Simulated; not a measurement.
# NiIrO2, a composed functional: a self-consistent calculation at fixed positions

Program: an electronic-structure code (development build), plane waves with its own PAW datasets. The cell is a known structure type with other elements put in, then strained and with its atoms displaced. It was generated, and needn't be a real material.

## Input

Lengths are in Å, energies in eV and positions fractional. Keys for the starting density, mixing and convergence are left out.

```yaml
crystal:
  lattice:
    - [1.355645, 2.456106, -0.031109]
    - [-1.379269, 2.469745, -0.044734]
    - [0.032689, -1.721701, 4.96643]
  atoms:
    - { symbol: Ni, position: [0.475281, 0.561911, 0.458565], spin: 2.0 }
    - { symbol: Ir, position: [0.037443, 0.002929, 0.029879], spin: 1.0 }
    - { symbol: O, position: [0.160121, 0.221976, 0.707472], spin: 0.0 }
    - { symbol: O, position: [0.815476, 0.679517, 0.305828], spin: 0.0 }
kpoints:
  mp_grid: { grid: [8, 7, 4], shift: [0, 0, 0] }
magnetization:
  spin_polarized: true
scf:
  occupations: { method: fermi_dirac }
hamiltonian:
  pseudopotentials: { kind: paw }
  xc:
    exchange: pbe
    correlation: pbe
    exx: { coeff: 0.333, omega: 0.329 }
basis:
  ecutwfc: 420
```

## Result

- Free energy: -18901.1336 eV per cell, -4725.2834 eV per atom (its zero depends on the PAW datasets)
- Energy extrapolated to zero smearing: -18901.1320 eV per cell
- Valence electrons: 47
- k-points at the start of the run: 114
- Spin: collinear
- Total spin moment of the cell: about 1.0 μB

Electrons near each atom are the smooth valence density's integral over a sphere (radii in Å: Ni 1.38, Ir 1.40, O 0.95). The spheres may overlap, only waves up to 11 Å⁻¹ are summed, and the values aren't ionic charges. The spin moments are the program's own, from other spheres that don't overlap.

| Atom | Electrons | Spin moment, μB |
|---|---|---|
| Ni 1 | 20.09 | 1.42 |
| Ir 2 | 16.45 | -0.45 |
| O 3 | 5.82 | 0.01 |
| O 4 | 6.24 | 0.05 |

Long-wave Fourier components of the smooth valence density, as its integral over the cell times exp(-iG·r), in electrons:

| h k l | d, Å | Re | Im |
|---|---|---|---|
| 0 0 1 | 4.939 | -5.18 | -6.45 |
| 0 0 2 | 2.470 | 11.9 | 3.55 |
| 1 1 -1 | 2.441 | -3.18 | 5.11 |
| 0 1 0 | 2.361 | -4.35 | 4.05 |
| 1 0 0 | 2.349 | -1.10 | -3.28 |
| 1 1 0 | 2.315 | 12.2 | -7.15 |
| 0 1 -1 | 2.300 | 10.3 | -8.09 |
| 1 0 -1 | 2.271 | 11.7 | -2.37 |
| 1 1 -2 | 2.081 | 19.5 | -3.90 |
| 1 0 1 | 1.997 | 18.9 | 2.00 |
| 0 1 1 | 1.993 | 21.8 | -1.00 |
| 0 1 -2 | 1.887 | 2.35 | 11.2 |
| 1 1 1 | 1.865 | -2.12 | -1.26 |
| 1 0 -2 | 1.862 | -3.49 | 4.37 |

This state isn't known to be the ground state.
